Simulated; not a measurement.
# Ni8Cr4, r2SCAN: a self-consistent calculation at fixed positions

Program: an electronic-structure code (development build), plane waves with its own PAW datasets. The cell is a slab in vacuum. It was generated, and needn't be a real material.

## Input

Lengths are in Å, energies in eV and positions fractional. Keys for the starting density, mixing and convergence are left out.

```yaml
crystal:
  lattice:
    - [4.471481, 0.0, 0.0]
    - [2.252073, 3.815023, 0.0]
    - [0.0, 0.0, 22.94349931]
  atoms:
    - { symbol: Ni, position: [0.662801, 0.713965, 0.38501263] }
    - { symbol: Ni, position: [0.997601, 0.016998, 0.54854493] }
    - { symbol: Ni, position: [0.783077, 0.91118, 0.45795821] }
    - { symbol: Ni, position: [0.188401, 0.141818, 0.61568994] }
    - { symbol: Ni, position: [0.672312, 0.198137, 0.37047531] }
    - { symbol: Ni, position: [0.04188, 0.481421, 0.53267619] }
    - { symbol: Ni, position: [0.178109, 0.674171, 0.38170007] }
    - { symbol: Ni, position: [0.514392, 0.024139, 0.53296648] }
    - { symbol: Cr, position: [0.206135, 0.159005, 0.44391602] }
    - { symbol: Cr, position: [0.512992, 0.462464, 0.58897219] }
    - { symbol: Cr, position: [0.476459, 0.537562, 0.47687075] }
    - { symbol: Cr, position: [0.823753, 0.792992, 0.62952469] }
kpoints:
  mp_grid: { grid: [5, 5, 1], shift: [0.0, 0.5, 0.0] }
magnetization:
  spin_polarized: false
scf:
  occupations: { method: fermi_dirac, width: 0.123 }
  lower_state_search: "off"
hamiltonian:
  pseudopotentials: { kind: paw }
  xc: r2scan
efield:
  axis: 3
  dipole_correction: true
basis:
  ecutwfc: 500
```

## Result

- Free energy: -60280.8671 eV per cell, -5023.4056 eV per atom (its zero depends on the PAW datasets)
- Energy extrapolated to zero smearing: -60280.3573 eV per cell
- Valence electrons: 200
- k-points at the start of the run: 13
- Spin: not polarised

Electrons near each atom are the smooth valence density's integral over a sphere (radii in Å: Ni 1.38, Cr 1.40). The spheres may overlap, only waves up to 11 Å⁻¹ are summed, and the values aren't ionic charges.

| Atom | Electrons |
|---|---|
| Ni 1 | 18.34 |
| Ni 2 | 18.94 |
| Ni 3 | 18.85 |
| Ni 4 | 18.30 |
| Ni 5 | 17.99 |
| Ni 6 | 18.75 |
| Ni 7 | 18.14 |
| Ni 8 | 19.12 |
| Cr 9 | 13.70 |
| Cr 10 | 13.67 |
| Cr 11 | 13.74 |
| Cr 12 | 13.29 |

Long-wave Fourier components of the smooth valence density, as its integral over the cell times exp(-iG·r), in electrons:

| h k l | d, Å | Re | Im |
|---|---|---|---|
| 0 0 1 | 22.944 | -170 | -6.39 |
| 0 0 2 | 11.472 | 95.1 | 6.72 |
| 0 0 3 | 7.648 | -14.3 | 1.07 |
| 0 0 4 | 5.736 | -36.1 | -13.6 |
| 0 0 5 | 4.589 | 41.4 | 24.1 |
| 1 1 0 | 3.865 | -12.0 | 17.6 |
| 1 0 0 | 3.851 | 1.25 | 9.39 |
| 0 0 6 | 3.824 | -13.8 | -26.7 |
| 0 1 0 | 3.815 | 19.3 | 5.55 |
| 1 1 1 | 3.811 | 23.6 | -25.0 |
| 1 1 -1 | 3.811 | 0.03 | -3.82 |
| 1 0 1 | 3.797 | 9.72 | 5.18 |
| 1 0 -1 | 3.797 | -12.9 | -17.7 |
| 0 1 1 | 3.763 | -6.69 | 3.38 |

This state isn't known to be the ground state.
